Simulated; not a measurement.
# InKRb2F6, a composed functional: a self-consistent calculation at fixed positions

Program: an electronic-structure code (development build), plane waves with its own PAW datasets. The cell is a known structure type with other elements put in, at an estimated volume, with no exact symmetry. It was generated, and needn't be a real material.

## Input

Lengths are in Å, energies in eV and positions fractional. Keys for the starting density, mixing and convergence are left out.

```yaml
crystal:
  lattice:
    - [-0.06634055, 4.50445556, 4.35689743]
    - [4.52092626, 0.005948, 4.28460988]
    - [4.59077202, 4.50201379, -0.06389776]
  atoms:
    - { symbol: In, position: [0.029067, 0.01758, 0.982401] }
    - { symbol: K, position: [0.492243, 0.478841, 0.506684] }
    - { symbol: Rb, position: [0.31461, 0.231955, 0.217944] }
    - { symbol: Rb, position: [0.757137, 0.71804, 0.767985] }
    - { symbol: F, position: [0.234829, 0.188964, 0.808779] }
    - { symbol: F, position: [0.781826, 0.739809, 0.227424] }
    - { symbol: F, position: [0.804994, 0.17835, 0.252965] }
    - { symbol: F, position: [0.252662, 0.808508, 0.734737] }
    - { symbol: F, position: [0.162431, 0.821593, 0.238946] }
    - { symbol: F, position: [0.76232, 0.229558, 0.789869] }
kpoints:
  mp_grid: { grid: [4, 4, 4], shift: [0.0, 0.0, 0.0] }
magnetization:
  spin_polarized: false
scf:
  occupations: { method: fermi_dirac }
  lower_state_search: "off"
hamiltonian:
  pseudopotentials: { kind: paw }
  xc:
    exchange: { pbe: { weight: 1.0, kappa: 1.099, mu: 0.1335 } }
    correlation: lda
basis:
  ecutwfc: 420
```

## Result

- Free energy: -18504.5000 eV per cell, -1850.4500 eV per atom (its zero depends on the PAW datasets)
- Energy extrapolated to zero smearing: -18504.5000 eV per cell
- Valence electrons: 82
- k-points at the start of the run: 36
- Spin: not polarised

Electrons near each atom are the smooth valence density's integral over a sphere (radii in Å: In 1.40, K 1.40, Rb 1.40, F 0.96). The spheres may overlap, only waves up to 11 Å⁻¹ are summed, and the values aren't ionic charges.

| Atom | Electrons |
|---|---|
| In 1 | 13.17 |
| K 2 | 7.95 |
| Rb 3 | 7.46 |
| Rb 4 | 7.45 |
| F 5 | 6.99 |
| F 6 | 6.70 |
| F 7 | 6.76 |
| F 8 | 6.72 |
| F 9 | 6.85 |
| F 10 | 6.73 |

Long-wave Fourier components of the smooth valence density, as its integral over the cell times exp(-iG·r), in electrons:

| h k l | d, Å | Re | Im |
|---|---|---|---|
| 1 0 0 | 5.224 | 8.73 | -1.07 |
| 0 0 1 | 5.220 | 9.79 | 0.82 |
| 1 1 1 | 5.122 | 9.44 | -2.95 |
| 0 1 0 | 5.112 | 13.6 | -1.98 |
| 0 1 1 | 4.587 | 17.6 | -4.58 |
| 1 0 1 | 4.500 | 18.1 | -4.02 |
| 1 1 0 | 4.351 | 17.0 | -3.58 |
| 1 1 2 | 3.214 | 11.4 | 1.41 |
| 1 -1 0 | 3.211 | 14.5 | -9.07 |
| 1 0 -1 | 3.206 | 10.2 | 1.47 |
| 2 1 1 | 3.131 | 10.8 | -9.27 |
| 0 1 -1 | 3.125 | 11.5 | -2.53 |
| 1 2 1 | 3.110 | 12.2 | -4.13 |
| 0 1 2 | 2.772 | 1.26 | -0.42 |

This state isn't known to be the ground state.
